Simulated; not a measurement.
# B2NaPd3, r2SCAN +U with spin-orbit coupling: a self-consistent calculation at fixed positions

Program: an electronic-structure code (development build), plane waves with its own PAW datasets. The cell is a known structure type with other elements put in, at an estimated volume. It was generated, and needn't be a real material.

## Input

Lengths are in Å, energies in eV and positions fractional. Keys for the starting density, mixing and convergence are left out.

```yaml
crystal:
  lattice:
    - [2.715636, 4.703616, 0.0]
    - [-2.715636, 4.703616, 0.0]
    - [0.0, 0.0, 2.960102]
  atoms:
    - { symbol: B, position: [0.3333, 0.3334, 0.0] }
    - { symbol: B, position: [0.6666, 0.6667, 0.0] }
    - { symbol: Na, position: [0.0, 0.0, 0.0] }
    - { symbol: Pd, position: [0.5, 0.5, 0.5] }
    - { symbol: Pd, position: [0.5, 0.0, 0.5] }
    - { symbol: Pd, position: [0.0, 0.5, 0.5] }
kpoints:
  mp_grid: { grid: [4, 4, 6], shift: [0.0, 0.0, 0.0] }
magnetization:
  noncollinear: true
  spin_orbit: true
scf:
  occupations: { method: fermi_dirac }
hamiltonian:
  pseudopotentials: { kind: paw_fr }
  xc: r2scan
  hubbard:
    projectors: all-electron-ortho-atomic
    sites: [{ species: Pd, l: d, u_eff: 5.41 }]
basis:
  ecutwfc: 500
```

## Result

- Free energy: -22732.6204 eV per cell, -3788.7701 eV per atom (its zero depends on the PAW datasets)
- Energy extrapolated to zero smearing: -22732.5755 eV per cell
- Valence electrons: 69
- k-points at the start of the run: 28
- Spin: spinor wavefunctions, with every site's spin moment under 0.01 μB

Electrons near each atom are the smooth valence density's integral over a sphere (radii in Å: B 1.15, Na 1.40, Pd 1.40). The spheres may overlap, only waves up to 11 Å⁻¹ are summed, and the values aren't ionic charges.

| Atom | Electrons |
|---|---|
| B 1 | 2.99 |
| B 2 | 2.99 |
| Na 3 | 8.37 |
| Pd 4 | 17.87 |
| Pd 5 | 17.87 |
| Pd 6 | 17.87 |

Eigenvalues of the Hubbard occupation matrices (spin and orbital together):

- Pd 4 4d: 0.84 0.84 0.93 0.93 0.94 0.94 0.98 0.98 0.98 0.98
- Pd 5 4d: 0.84 0.84 0.93 0.93 0.94 0.94 0.98 0.98 0.98 0.98
- Pd 6 4d: 0.84 0.84 0.93 0.93 0.94 0.94 0.98 0.98 0.98 0.98

Long-wave Fourier components of the smooth valence density, as its integral over the cell times exp(-iG·r), in electrons:

| h k l | d, Å | Re | Im |
|---|---|---|---|
| 0 1 0 | 4.704 | -9.36 | 0.00 |
| 1 0 0 | 4.704 | -9.36 | 0.00 |
| 1 1 0 | 4.704 | -9.36 | 0.00 |
| 0 0 1 | 2.960 | -25.5 | 0.00 |
| 1 -1 0 | 2.716 | -2.37 | 0.00 |
| 2 1 0 | 2.716 | -2.37 | 0.00 |
| 1 2 0 | 2.716 | -2.37 | 0.00 |
| 0 1 1 | 2.505 | 15.1 | 0.00 |
| 0 1 -1 | 2.505 | 15.1 | 0.00 |
| 1 0 1 | 2.505 | 15.1 | 0.00 |
| 1 0 -1 | 2.505 | 15.1 | 0.00 |
| 1 1 1 | 2.505 | 15.1 | 0.00 |
| 1 1 -1 | 2.505 | 15.1 | 0.00 |
| 0 2 0 | 2.352 | 32.8 | 0.00 |

This state isn't known to be the ground state.
